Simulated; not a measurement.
# S4Gd2K2, PBE: a self-consistent calculation at fixed positions

Program: an electronic-structure code (development build), plane waves with its own PAW datasets. The cell is a known structure type with other elements put in, at an estimated volume. It was generated, and needn't be a real material.

## Input

Lengths are in Å, energies in eV and positions fractional. Keys for the starting density, mixing and convergence are left out.

```yaml
crystal:
  lattice:
    - [2.12787053, 1.228528, 7.29362854]
    - [-2.12786953, 3.68558401, 0.0]
    - [6.38360958, -1.228528, -7.29362854]
  atoms:
    - { symbol: S, position: [0.47436, 0.76282, 0.76282] }
    - { symbol: S, position: [0.97436, 0.76282, 0.26282] }
    - { symbol: S, position: [0.02564, 0.23718, 0.73718] }
    - { symbol: S, position: [0.52564, 0.23718, 0.23718] }
    - { symbol: Gd, position: [0.0, 0.5, 0.5] }
    - { symbol: Gd, position: [0.5, 0.5, 0.0] }
    - { symbol: K, position: [0.0, 0.0, 0.0] }
    - { symbol: K, position: [0.5, 0.0, 0.5] }
kpoints:
  mp_grid: { grid: [3, 5, 3], shift: [0.5, 0.0, 0.0] }
magnetization:
  spin_polarized: true
scf:
  occupations: { method: fermi_dirac }
hamiltonian:
  pseudopotentials: { kind: paw }
  xc: pbe
basis:
  ecutwfc: 420
```

## Result

- Free energy: -25363.1454 eV per cell, -3170.3932 eV per atom (its zero depends on the PAW datasets)
- Energy extrapolated to zero smearing: -25363.1449 eV per cell
- Valence electrons: 78
- k-points at the start of the run: 23 (the crystal's symmetry wasn't imposed)
- Spin: collinear
- Total spin moment of the cell: about 0.0 μB

Electrons near each atom are the smooth valence density's integral over a sphere (radii in Å: S 1.32, Gd 1.40, K 1.40). The spheres may overlap, only waves up to 11 Å⁻¹ are summed, and the values aren't ionic charges. The spin moments are the program's own, from other spheres that don't overlap.

| Atom | Electrons | Spin moment, μB |
|---|---|---|
| S 1 | 5.32 | 0.00 |
| S 2 | 5.32 | 0.00 |
| S 3 | 5.32 | 0.00 |
| S 4 | 5.32 | 0.00 |
| Gd 5 | 15.54 | -6.91 |
| Gd 6 | 15.54 | 6.91 |
| K 7 | 7.85 | 0.00 |
| K 8 | 7.85 | 0.00 |

Long-wave Fourier components of the smooth valence density, as its integral over the cell times exp(-iG·r), in electrons:

| h k l | d, Å | Re | Im |
|---|---|---|---|
| 1 0 -1 | 7.294 | -21.2 | 0.00 |
| 2 0 -2 | 3.647 | 23.1 | 0.00 |
| 0 1 0 | 3.634 | -10.9 | 0.00 |
| 1 0 1 | 3.634 | -10.9 | 0.00 |
| 0 1 -2 | 3.634 | -10.9 | 0.00 |
| 1 1 -1 | 3.493 | 21.3 | 0.00 |
| 0 0 2 | 3.493 | 21.3 | 0.00 |
| 1 -1 1 | 3.493 | 21.3 | 0.00 |
| 1 -1 -1 | 3.057 | 41.9 | 0.00 |
| 2 0 0 | 3.057 | 41.9 | 0.00 |
| 1 1 -3 | 3.057 | 41.9 | 0.00 |
| 2 1 -2 | 2.819 | -6.39 | 0.00 |
| 1 0 -3 | 2.819 | -6.39 | 0.00 |
| 2 -1 0 | 2.819 | -6.39 | 0.00 |

This state isn't known to be the ground state.
